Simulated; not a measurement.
# Te2O4Dy4, PBE: a self-consistent calculation at fixed positions

Program: an electronic-structure code (development build), plane waves with its own PAW datasets. The cell is strained, with displaced atoms. It was generated, and needn't be a real material.

## Input

Lengths are in Å, energies in eV and positions fractional. Keys for the starting density, mixing and convergence are left out.

```yaml
crystal:
  lattice:
    - [-1.916062, 1.985872, 6.29417]
    - [3.853127, -0.031665, 0.01666]
    - [-0.063329, 7.673751, 0.065292]
  atoms:
    - { symbol: Te, position: [0.984252, 0.986209, 0.001156] }
    - { symbol: Te, position: [0.010871, 0.009117, 0.485896] }
    - { symbol: O, position: [0.493846, 0.731937, 0.857011] }
    - { symbol: O, position: [0.47881, 0.71807, 0.376068] }
    - { symbol: O, position: [0.503261, 0.228739, 0.615624] }
    - { symbol: O, position: [0.506252, 0.245746, 0.114502] }
    - { symbol: Dy, position: [0.69734, 0.346217, 0.299908] }
    - { symbol: Dy, position: [0.697475, 0.360455, 0.825549] }
    - { symbol: Dy, position: [0.320623, 0.665852, 0.156792] }
    - { symbol: Dy, position: [0.302974, 0.654516, 0.668012] }
kpoints:
  mp_grid: { grid: [3, 5, 3], shift: [0.0, 0.5, 0.5] }
magnetization:
  spin_polarized: false
scf:
  occupations: { method: fermi_dirac }
  lower_state_search: "off"
hamiltonian:
  pseudopotentials: { kind: paw }
  xc: pbe
basis:
  ecutwfc: 420
```

## Result

- Free energy: -58652.5861 eV per cell, -5865.2586 eV per atom (its zero depends on the PAW datasets)
- Energy extrapolated to zero smearing: -58651.1825 eV per cell
- Valence electrons: 136
- k-points at the start of the run: 23
- Spin: not polarised

Electrons near each atom are the smooth valence density's integral over a sphere (radii in Å: Te 1.40, O 0.95, Dy 1.40). The spheres may overlap, only waves up to 11 Å⁻¹ are summed, and the values aren't ionic charges.

| Atom | Electrons |
|---|---|
| Te 1 | 14.24 |
| Te 2 | 14.17 |
| O 3 | 5.70 |
| O 4 | 5.68 |
| O 5 | 5.64 |
| O 6 | 5.74 |
| Dy 7 | 17.98 |
| Dy 8 | 18.00 |
| Dy 9 | 18.05 |
| Dy 10 | 18.04 |

Long-wave Fourier components of the smooth valence density, as its integral over the cell times exp(-iG·r), in electrons:

| h k l | d, Å | Re | Im |
|---|---|---|---|
| 0 0 1 | 7.304 | 3.30 | -1.33 |
| 1 0 0 | 6.285 | -19.6 | 0.55 |
| 1 0 1 | 5.707 | 0.18 | 4.36 |
| 1 0 -1 | 4.173 | -3.06 | 4.28 |
| 0 1 0 | 3.692 | -11.4 | 1.64 |
| 1 0 2 | 3.686 | -8.26 | -1.40 |
| 1 -1 0 | 3.675 | -10.9 | -0.37 |
| 0 0 2 | 3.652 | -10.8 | -3.69 |
| 1 -1 1 | 3.433 | -1.27 | -1.87 |
| 0 1 1 | 3.396 | -3.46 | -1.05 |
| 2 0 1 | 3.274 | -0.09 | 1.15 |
| 0 1 -1 | 3.203 | 0.16 | 2.33 |
| 1 -1 -1 | 3.150 | -0.03 | -0.86 |
| 2 0 0 | 3.143 | -1.44 | 3.83 |

This state isn't known to be the ground state.
